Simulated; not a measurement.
# La4I2Ni4, PBE with spin-orbit coupling: a self-consistent calculation at fixed positions

Program: an electronic-structure code (development build), plane waves with its own PAW datasets. The cell is a known structure type with other elements put in, at an estimated volume. It was generated, and needn't be a real material.

## Input

Lengths are in Å, energies in eV and positions fractional. Keys for the starting density, mixing and convergence are left out.

```yaml
crystal:
  lattice:
    - [4.092985, 0.0, 0.0]
    - [-2.046492, 3.544632, 0.0]
    - [0.0, 0.0, 17.948728]
  atoms:
    - { symbol: La, position: [0.0, 0.0, 0.39078] }
    - { symbol: La, position: [0.0, 0.0, 0.89078] }
    - { symbol: La, position: [0.0, 0.0, 0.10922] }
    - { symbol: La, position: [0.0, 0.0, 0.60922] }
    - { symbol: I, position: [0.6667, 0.3333, 0.25] }
    - { symbol: I, position: [0.3334, 0.6667, 0.75] }
    - { symbol: Ni, position: [0.6667, 0.3333, 0.50262] }
    - { symbol: Ni, position: [0.3334, 0.6667, 0.00262] }
    - { symbol: Ni, position: [0.6667, 0.3333, 0.99738] }
    - { symbol: Ni, position: [0.3333, 0.6666, 0.49738] }
kpoints:
  mp_grid: { grid: [5, 5, 1], shift: [0.0, 0.0, 0.0] }
magnetization:
  noncollinear: true
  spin_orbit: true
scf:
  occupations: { method: fermi_dirac, width: 0.0159 }
hamiltonian:
  pseudopotentials: { kind: paw_fr }
  xc: pbe
basis:
  ecutwfc: 420
```

## Result

- Free energy: -63420.6790 eV per cell, -6342.0679 eV per atom (its zero depends on the PAW datasets)
- Energy extrapolated to zero smearing: -63420.6716 eV per cell
- Valence electrons: 150
- k-points at the start of the run: 13
- Spin: spinor wavefunctions, with every site's spin moment under 0.01 μB

Electrons near each atom are the smooth valence density's integral over a sphere (radii in Å: La 1.40, I 1.40, Ni 1.38). The spheres may overlap, only waves up to 11 Å⁻¹ are summed, and the values aren't ionic charges.

| Atom | Electrons |
|---|---|
| La 1 | 8.23 |
| La 2 | 8.23 |
| La 3 | 8.23 |
| La 4 | 8.23 |
| I 5 | 15.16 |
| I 6 | 15.16 |
| Ni 7 | 17.70 |
| Ni 8 | 17.70 |
| Ni 9 | 17.70 |
| Ni 10 | 17.70 |

Long-wave Fourier components of the smooth valence density, as its integral over the cell times exp(-iG·r), in electrons:

| h k l | d, Å | Re | Im |
|---|---|---|---|
| 0 0 2 | 8.974 | 45.6 | 0.00 |
| 0 0 4 | 4.487 | 64.7 | 0.00 |
| 0 1 0 | 3.545 | -20.4 | 0.00 |
| 1 0 0 | 3.545 | -20.4 | 0.01 |
| 1 -1 0 | 3.545 | -20.4 | 0.01 |
| 0 1 1 | 3.478 | -18.8 | 0.00 |
| 0 1 -1 | 3.478 | 18.8 | 0.00 |
| 1 0 1 | 3.478 | 18.8 | 0.00 |
| 1 0 -1 | 3.478 | -18.8 | 0.01 |
| 1 -1 1 | 3.478 | -18.8 | 0.01 |
| 1 -1 -1 | 3.478 | 18.8 | -0.01 |
| 0 1 2 | 3.297 | -13.8 | 0.00 |
| 0 1 -2 | 3.297 | -13.8 | 0.00 |
| 1 0 2 | 3.297 | -13.8 | 0.00 |

This state isn't known to be the ground state.
